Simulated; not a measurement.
# F6KTl2Cr, PBE: a self-consistent calculation at fixed positions

Program: an electronic-structure code (development build), plane waves with its own PAW datasets. The cell is disordered. It was generated, and needn't be a real material.

## Input

Lengths are in Å, energies in eV and positions fractional. Keys for the starting density, mixing and convergence are left out.

```yaml
crystal:
  lattice:
    - [5.632137, 0.053231, 0.376892]
    - [0.178939, 6.331133, 1.212274]
    - [0.515414, 0.426545, 5.804124]
  atoms:
    - { symbol: F, position: [0.143425, 0.735063, 0.084521] }
    - { symbol: F, position: [0.034144, 0.932837, 0.283051] }
    - { symbol: F, position: [0.865041, 0.824136, 0.786436] }
    - { symbol: F, position: [0.801499, 0.953421, 0.058986] }
    - { symbol: F, position: [0.585231, 0.299008, 0.862769] }
    - { symbol: F, position: [0.15515, 0.984818, 0.80576] }
    - { symbol: K, position: [0.487942, 0.70228, 0.502225] }
    - { symbol: Tl, position: [0.988535, 0.426138, 0.935662] }
    - { symbol: Tl, position: [0.850619, 0.209146, 0.513217] }
    - { symbol: Cr, position: [0.382049, 0.259428, 0.274991] }
kpoints:
  mp_grid: { grid: [3, 3, 3], shift: [0.0, 0.0, 0.5] }
magnetization:
  spin_polarized: false
scf:
  occupations: { method: fermi_dirac }
  lower_state_search: "off"
hamiltonian:
  pseudopotentials: { kind: paw }
  xc: pbe
basis:
  ecutwfc: 420
```

## Result

- Free energy: -32641.0839 eV per cell, -3264.1084 eV per atom (its zero depends on the PAW datasets)
- Energy extrapolated to zero smearing: -32640.7764 eV per cell
- Valence electrons: 91
- k-points at the start of the run: 14
- Spin: not polarised

Electrons near each atom are the smooth valence density's integral over a sphere (radii in Å: F 0.96, K 1.40, Tl 1.40, Cr 1.40). The spheres may overlap, only waves up to 11 Å⁻¹ are summed, and the values aren't ionic charges.

| Atom | Electrons |
|---|---|
| F 1 | 6.52 |
| F 2 | 6.52 |
| F 3 | 6.55 |
| F 4 | 6.49 |
| F 5 | 6.61 |
| F 6 | 6.51 |
| K 7 | 7.79 |
| Tl 8 | 11.12 |
| Tl 9 | 11.12 |
| Cr 10 | 12.52 |

Long-wave Fourier components of the smooth valence density, as its integral over the cell times exp(-iG·r), in electrons:

| h k l | d, Å | Re | Im |
|---|---|---|---|
| 0 1 0 | 6.225 | 9.70 | -8.95 |
| 0 0 1 | 5.579 | 8.70 | -1.30 |
| 1 0 0 | 5.577 | 15.5 | 3.00 |
| 0 1 1 | 4.814 | -6.76 | 2.06 |
| 1 0 1 | 4.271 | 1.20 | 4.18 |
| 1 1 0 | 4.173 | 13.0 | 11.5 |
| 1 -1 0 | 4.134 | 6.10 | -6.09 |
| 1 1 1 | 3.913 | 2.03 | 15.9 |
| 0 1 -1 | 3.708 | 1.68 | 6.91 |
| 1 0 -1 | 3.682 | 23.3 | -7.61 |
| 1 -1 -1 | 3.423 | -3.67 | -4.38 |
| 1 -1 1 | 3.228 | -5.76 | -16.5 |
| 0 2 0 | 3.112 | -15.6 | 15.3 |
| 0 2 1 | 3.074 | 8.91 | 22.1 |

This state isn't known to be the ground state.
